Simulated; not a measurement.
# Cu2La2Se2O2, LDA: a self-consistent calculation at fixed positions

Program: an electronic-structure code (development build), plane waves with its own PAW datasets. The cell is strained, with displaced atoms. It was generated, and needn't be a real material.

## Input

Lengths are in Å, energies in eV and positions fractional. Keys for the starting density, mixing and convergence are left out.

```yaml
crystal:
  lattice:
    - [4.160013, -0.033774, -0.007376]
    - [-0.033774, 4.080716, -0.026877]
    - [-0.015955, -0.058138, 8.579673]
  atoms:
    - { symbol: Cu, position: [0.259317, 0.741769, 0.496366], spin: 1, spin_axis: [0.827, -0.44947, 0.33771] }
    - { symbol: Cu, position: [0.749367, 0.245314, 0.493746], spin: 1, spin_axis: [-0.89888, -0.3015, 0.31797] }
    - { symbol: La, position: [0.235748, 0.241974, 0.14453] }
    - { symbol: La, position: [0.748679, 0.748626, 0.863951] }
    - { symbol: Se, position: [0.256765, 0.249029, 0.664609] }
    - { symbol: Se, position: [0.741234, 0.75921, 0.335063] }
    - { symbol: O, position: [0.230874, 0.753084, 0.998898] }
    - { symbol: O, position: [0.737922, 0.23647, 0.994198] }
kpoints:
  mp_grid: { grid: [4, 5, 2], shift: [0.5, 0.0, 0.5] }
magnetization:
  noncollinear: true
  spin_orbit: false
scf:
  occupations: { method: gaussian, width: 0.0107 }
hamiltonian:
  pseudopotentials: { kind: paw }
  xc: lda
basis:
  ecutwfc: 420
```

## Result

- Free energy: -37151.8539 eV per cell, -4643.9817 eV per atom (its zero depends on the PAW datasets)
- Energy extrapolated to zero smearing: -37151.8539 eV per cell
- Valence electrons: 104
- k-points at the start of the run: 20
- Spin: spinor wavefunctions, with every site's spin moment under 0.01 μB

Electrons near each atom are the smooth valence density's integral over a sphere (radii in Å: Cu 1.40, La 1.40, Se 1.40, O 0.95). The spheres may overlap, only waves up to 11 Å⁻¹ are summed, and the values aren't ionic charges.

| Atom | Electrons |
|---|---|
| Cu 1 | 18.56 |
| Cu 2 | 18.57 |
| La 3 | 8.25 |
| La 4 | 8.30 |
| Se 5 | 15.15 |
| Se 6 | 15.18 |
| O 7 | 5.68 |
| O 8 | 5.68 |

Long-wave Fourier components of the smooth valence density, as its integral over the cell times exp(-iG·r), in electrons:

| h k l | d, Å | Re | Im |
|---|---|---|---|
| 0 0 1 | 8.579 | -28.3 | -1.20 |
| 0 0 2 | 4.290 | 28.6 | 2.63 |
| 1 0 0 | 4.160 | -1.55 | 0.07 |
| 0 1 0 | 4.080 | 1.26 | -0.01 |
| 1 0 -1 | 3.748 | -10.7 | 0.57 |
| 1 0 1 | 3.737 | 14.9 | 0.01 |
| 0 1 -1 | 3.704 | -12.0 | 1.10 |
| 0 1 1 | 3.666 | 13.2 | -0.48 |
| 1 0 -2 | 2.992 | 27.4 | 0.94 |
| 1 0 2 | 2.981 | -27.9 | -0.19 |
| 0 1 -2 | 2.976 | 25.8 | 0.14 |
| 1 -1 0 | 2.937 | -8.50 | 2.23 |
| 0 1 2 | 2.937 | -25.9 | 0.70 |
| 1 1 0 | 2.889 | 8.66 | 1.37 |

This state isn't known to be the ground state.
